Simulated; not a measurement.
# Fe2P2Na, r2SCAN: a self-consistent calculation at fixed positions

Program: an electronic-structure code (development build), plane waves with its own PAW datasets. The cell is a known structure type with other elements put in, at an estimated volume. It was generated, and needn't be a real material.

## Input

Lengths are in Å, energies in eV and positions fractional. Keys for the starting density, mixing and convergence are left out.

```yaml
crystal:
  lattice:
    - [1.956866, 3.389391, 0.0]
    - [-1.956866, 3.389391, 0.0]
    - [0.0, 0.0, 6.625626]
  atoms:
    - { symbol: Fe, position: [0.3333, 0.3334, 0.6318] }
    - { symbol: Fe, position: [0.6667, 0.6666, 0.3682] }
    - { symbol: P, position: [0.3333, 0.3334, 0.2606] }
    - { symbol: P, position: [0.6667, 0.6666, 0.7394] }
    - { symbol: Na, position: [0.0, 0.0, 0.0] }
kpoints:
  mp_grid: { grid: [5, 5, 3], shift: [0.0, 0.0, 0.5] }
magnetization:
  spin_polarized: false
scf:
  occupations: { method: fermi_dirac, width: 0.1472 }
  lower_state_search: "off"
hamiltonian:
  pseudopotentials: { kind: paw }
  xc: r2scan
basis:
  ecutwfc: 500
```

## Result

- Free energy: -11978.3291 eV per cell, -2395.6658 eV per atom (its zero depends on the PAW datasets)
- Energy extrapolated to zero smearing: -11978.1270 eV per cell
- Valence electrons: 51
- k-points at the start of the run: 24
- Spin: not polarised

Electrons near each atom are the smooth valence density's integral over a sphere (radii in Å: Fe 1.40, P 1.39, Na 1.40). The spheres may overlap, only waves up to 11 Å⁻¹ are summed, and the values aren't ionic charges.

| Atom | Electrons |
|---|---|
| Fe 1 | 15.65 |
| Fe 2 | 15.65 |
| P 3 | 4.60 |
| P 4 | 4.60 |
| Na 5 | 8.38 |

Long-wave Fourier components of the smooth valence density, as its integral over the cell times exp(-iG·r), in electrons:

| h k l | d, Å | Re | Im |
|---|---|---|---|
| 0 0 1 | 6.626 | -12.3 | 0.00 |
| 0 1 0 | 3.389 | -7.44 | 0.00 |
| 1 0 0 | 3.389 | -7.42 | 0.00 |
| 1 1 0 | 3.389 | -7.42 | 0.00 |
| 0 0 2 | 3.313 | 0.53 | 0.00 |
| 0 1 1 | 3.018 | 26.1 | 0.00 |
| 0 1 -1 | 3.018 | 2.97 | 0.00 |
| 1 0 1 | 3.018 | 26.1 | 0.00 |
| 1 0 -1 | 3.018 | 2.96 | 0.00 |
| 1 1 1 | 3.018 | 2.96 | 0.00 |
| 1 1 -1 | 3.018 | 26.1 | 0.00 |
| 0 1 2 | 2.369 | -8.90 | 0.00 |
| 0 1 -2 | 2.369 | 24.1 | 0.00 |
| 1 0 2 | 2.369 | -8.91 | 0.00 |

This state isn't known to be the ground state.
